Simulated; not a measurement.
# Bi4O8Ho2Br2, PBE: a self-consistent calculation at fixed positions

Program: an electronic-structure code (development build), plane waves with its own PAW datasets. The cell is strained, with displaced atoms. It was generated, and needn't be a real material.

## Input

Lengths are in Å, energies in eV and positions fractional. Keys for the starting density, mixing and convergence are left out.

```yaml
crystal:
  lattice:
    - [7.646516, -0.04094, -0.052748]
    - [-0.02047, 3.708925, -0.022961]
    - [3.760881, -0.074775, 8.711502]
  atoms:
    - { symbol: Bi, position: [0.386852, 0.546472, 0.734204] }
    - { symbol: Bi, position: [0.868814, 0.487301, 0.73508] }
    - { symbol: Bi, position: [0.112081, 0.505728, 0.257556] }
    - { symbol: Bi, position: [0.60519, 0.458983, 0.261958] }
    - { symbol: O, position: [0.323848, 0.981955, 0.832682] }
    - { symbol: O, position: [0.835281, 0.054784, 0.858935] }
    - { symbol: O, position: [0.088394, 0.503515, 0.841515] }
    - { symbol: O, position: [0.589624, 0.492697, 0.840655] }
    - { symbol: O, position: [0.154497, 0.016141, 0.157012] }
    - { symbol: O, position: [0.661244, 0.97402, 0.172326] }
    - { symbol: O, position: [0.439022, 0.508694, 0.143439] }
    - { symbol: O, position: [0.93074, 0.442591, 0.156505] }
    - { symbol: Ho, position: [0.996122, 0.988587, 0.002922] }
    - { symbol: Ho, position: [0.497823, 0.007671, 0.016351] }
    - { symbol: Br, position: [0.229817, 0.946561, 0.502872] }
    - { symbol: Br, position: [0.753723, 0.034094, 0.514377] }
kpoints:
  mp_grid: { grid: [3, 5, 2], shift: [0.5, 0.0, 0.0] }
magnetization:
  spin_polarized: false
scf:
  occupations: { method: fermi_dirac }
  lower_state_search: "off"
hamiltonian:
  pseudopotentials: { kind: paw }
  xc: pbe
basis:
  ecutwfc: 420
```

## Result

- Free energy: -82328.6202 eV per cell, -5145.5388 eV per atom (its zero depends on the PAW datasets)
- Energy extrapolated to zero smearing: -82327.9656 eV per cell
- Valence electrons: 164
- k-points at the start of the run: 16
- Spin: not polarised

Electrons near each atom are the smooth valence density's integral over a sphere (radii in Å: Bi 1.40, O 0.95, Ho 1.40, Br 1.40). The spheres may overlap, only waves up to 11 Å⁻¹ are summed, and the values aren't ionic charges.

| Atom | Electrons |
|---|---|
| Bi 1 | 13.33 |
| Bi 2 | 13.15 |
| Bi 3 | 13.18 |
| Bi 4 | 13.22 |
| O 5 | 5.89 |
| O 6 | 5.82 |
| O 7 | 5.74 |
| O 8 | 5.82 |
| O 9 | 5.85 |
| O 10 | 5.88 |
| O 11 | 5.86 |
| O 12 | 5.84 |
| Ho 13 | 19.23 |
| Ho 14 | 19.19 |
| Br 15 | 6.11 |
| Br 16 | 6.12 |

Long-wave Fourier components of the smooth valence density, as its integral over the cell times exp(-iG·r), in electrons:

| h k l | d, Å | Re | Im |
|---|---|---|---|
| 0 0 1 | 8.737 | 47.8 | -1.73 |
| 1 0 0 | 7.041 | 0.03 | 1.07 |
| 1 0 1 | 6.968 | -0.42 | 1.03 |
| 1 0 -1 | 4.665 | 0.71 | -0.53 |
| 1 0 2 | 4.602 | 2.36 | 3.04 |
| 0 0 2 | 4.368 | -16.2 | -6.30 |
| 2 0 1 | 3.823 | 1.04 | -7.61 |
| 0 1 0 | 3.708 | 1.15 | -1.72 |
| 2 0 0 | 3.521 | 29.0 | -1.84 |
| 2 0 2 | 3.484 | 23.5 | -3.26 |
| 0 1 -1 | 3.429 | 28.7 | 0.77 |
| 0 1 1 | 3.398 | 21.1 | -4.01 |
| 1 -1 1 | 3.294 | 0.57 | -0.56 |
| 1 -1 0 | 3.288 | -5.60 | 1.08 |

This state isn't known to be the ground state.
